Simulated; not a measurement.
# Bi2IO4Lu, PBE with spin-orbit coupling: a self-consistent calculation at fixed positions

Program: an electronic-structure code (development build), plane waves with its own PAW datasets. The cell is strained, with displaced atoms. It was generated, and needn't be a real material.

## Input

Lengths are in Å, energies in eV and positions fractional. Keys for the starting density, mixing and convergence are left out.

```yaml
crystal:
  lattice:
    - [3.828583, 0.07797, 0.041786]
    - [0.07797, 3.815053, 0.021736]
    - [0.103016, 0.053585, 9.437415]
  atoms:
    - { symbol: Bi, position: [0.495057, 0.503287, 0.74313] }
    - { symbol: Bi, position: [0.496988, 0.496234, 0.259882] }
    - { symbol: I, position: [0.996748, 0.991632, 0.495064] }
    - { symbol: O, position: [0.501807, 0.006466, 0.869779] }
    - { symbol: O, position: [0.993132, 0.496752, 0.862928] }
    - { symbol: O, position: [0.522744, 0.989545, 0.144844] }
    - { symbol: O, position: [0.993644, 0.466506, 0.142379] }
    - { symbol: Lu, position: [0.006978, 0.976929, 0.002723] }
kpoints:
  mp_grid: { grid: [5, 5, 2], shift: [0.0, 0.0, 0.5] }
magnetization:
  noncollinear: true
  spin_orbit: true
scf:
  occupations: { method: gaussian, width: 0.1818 }
hamiltonian:
  pseudopotentials: { kind: paw_fr }
  xc: pbe
basis:
  ecutwfc: 420
```

## Result

- Free energy: -49415.8832 eV per cell, -6176.9854 eV per atom (its zero depends on the PAW datasets)
- Energy extrapolated to zero smearing: -49415.8832 eV per cell
- Valence electrons: 96
- k-points at the start of the run: 25
- Spin: spinor wavefunctions, with every site's spin moment under 0.01 μB

Electrons near each atom are the smooth valence density's integral over a sphere (radii in Å: Bi 1.40, I 1.40, O 0.95, Lu 1.40). The spheres may overlap, only waves up to 11 Å⁻¹ are summed, and the values aren't ionic charges.

| Atom | Electrons |
|---|---|
| Bi 1 | 12.80 |
| Bi 2 | 12.87 |
| I 3 | 15.15 |
| O 4 | 5.71 |
| O 5 | 5.71 |
| O 6 | 5.73 |
| O 7 | 5.72 |
| Lu 8 | 23.05 |

Long-wave Fourier components of the smooth valence density, as its integral over the cell times exp(-iG·r), in electrons:

| h k l | d, Å | Re | Im |
|---|---|---|---|
| 0 0 1 | 9.435 | 21.4 | -1.38 |
| 0 0 2 | 4.718 | 8.69 | 0.77 |
| 1 0 0 | 3.825 | 12.2 | 0.12 |
| 0 1 0 | 3.812 | 12.0 | 2.36 |
| 1 0 1 | 3.572 | 8.85 | -0.82 |
| 0 1 1 | 3.548 | 7.63 | 0.51 |
| 0 1 -1 | 3.522 | 8.99 | 2.40 |
| 1 0 -1 | 3.519 | 7.64 | 0.23 |
| 0 0 3 | 3.145 | -6.16 | -0.45 |
| 1 0 2 | 3.003 | 43.3 | -0.78 |
| 0 1 2 | 2.981 | 42.5 | 2.91 |
| 0 1 -2 | 2.950 | 42.7 | 3.44 |
| 1 0 -2 | 2.941 | 41.5 | 0.00 |
| 1 1 0 | 2.757 | 22.9 | 1.94 |

This state isn't known to be the ground state.
